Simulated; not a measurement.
# S2Ce2Os2, a composed functional: a self-consistent calculation at fixed positions

Program: an electronic-structure code (development build), plane waves with its own PAW datasets. The cell is a known structure type with other elements put in, at an estimated volume. It was generated, and needn't be a real material.

## Input

Lengths are in Å, energies in eV and positions fractional. Keys for the starting density, mixing and convergence are left out.

```yaml
crystal:
  lattice:
    - [4.129484, 0.0, 0.0]
    - [0.0, 4.129484, 0.0]
    - [0.0, 0.0, 7.185032]
  atoms:
    - { symbol: S, position: [0.25, 0.25, 0.6493] }
    - { symbol: S, position: [0.75, 0.75, 0.3507] }
    - { symbol: Ce, position: [0.25, 0.25, 0.22921] }
    - { symbol: Ce, position: [0.75, 0.75, 0.77079] }
    - { symbol: Os, position: [0.75, 0.25, 0.0] }
    - { symbol: Os, position: [0.25, 0.75, 0.0] }
kpoints:
  mp_grid: { grid: [4, 4, 3], shift: [0.5, 0.5, 0.0] }
magnetization:
  spin_polarized: false
scf:
  occupations: { method: gaussian, width: 0.0712 }
  lower_state_search: "off"
hamiltonian:
  pseudopotentials: { kind: paw }
  xc: { exchange: { rpbe: 0.24, pbe: 0.76 }, correlation: pbe }
basis:
  ecutwfc: 420
```

## Result

- Free energy: -37738.2586 eV per cell, -6289.7098 eV per atom (its zero depends on the PAW datasets)
- Energy extrapolated to zero smearing: -37738.2493 eV per cell
- Valence electrons: 68
- k-points at the start of the run: 6
- Spin: not polarised

Electrons near each atom are the smooth valence density's integral over a sphere (radii in Å: S 1.32, Ce 1.40, Os 1.40). The spheres may overlap, only waves up to 11 Å⁻¹ are summed, and the values aren't ionic charges.

| Atom | Electrons |
|---|---|
| S 1 | 5.22 |
| S 2 | 5.22 |
| Ce 3 | 9.78 |
| Ce 4 | 9.78 |
| Os 5 | 15.11 |
| Os 6 | 15.11 |

Long-wave Fourier components of the smooth valence density, as its integral over the cell times exp(-iG·r), in electrons:

| h k l | d, Å | Re | Im |
|---|---|---|---|
| 0 0 1 | 7.185 | 25.2 | 0.00 |
| 0 0 2 | 3.592 | 7.85 | 0.00 |
| 0 1 1 | 3.580 | -6.37 | 0.00 |
| 0 1 -1 | 3.580 | 6.37 | 0.00 |
| 1 0 1 | 3.580 | -6.37 | 0.00 |
| 1 0 -1 | 3.580 | 6.37 | 0.00 |
| 1 1 0 | 2.920 | 4.02 | 0.00 |
| 1 -1 0 | 2.920 | -4.02 | 0.00 |
| 0 1 2 | 2.710 | -6.28 | 0.00 |
| 0 1 -2 | 2.710 | 6.28 | 0.00 |
| 1 0 2 | 2.710 | -6.28 | 0.00 |
| 1 0 -2 | 2.710 | 6.28 | 0.00 |
| 1 1 1 | 2.705 | 17.8 | 0.00 |
| 1 1 -1 | 2.705 | 17.8 | 0.00 |

This state isn't known to be the ground state.
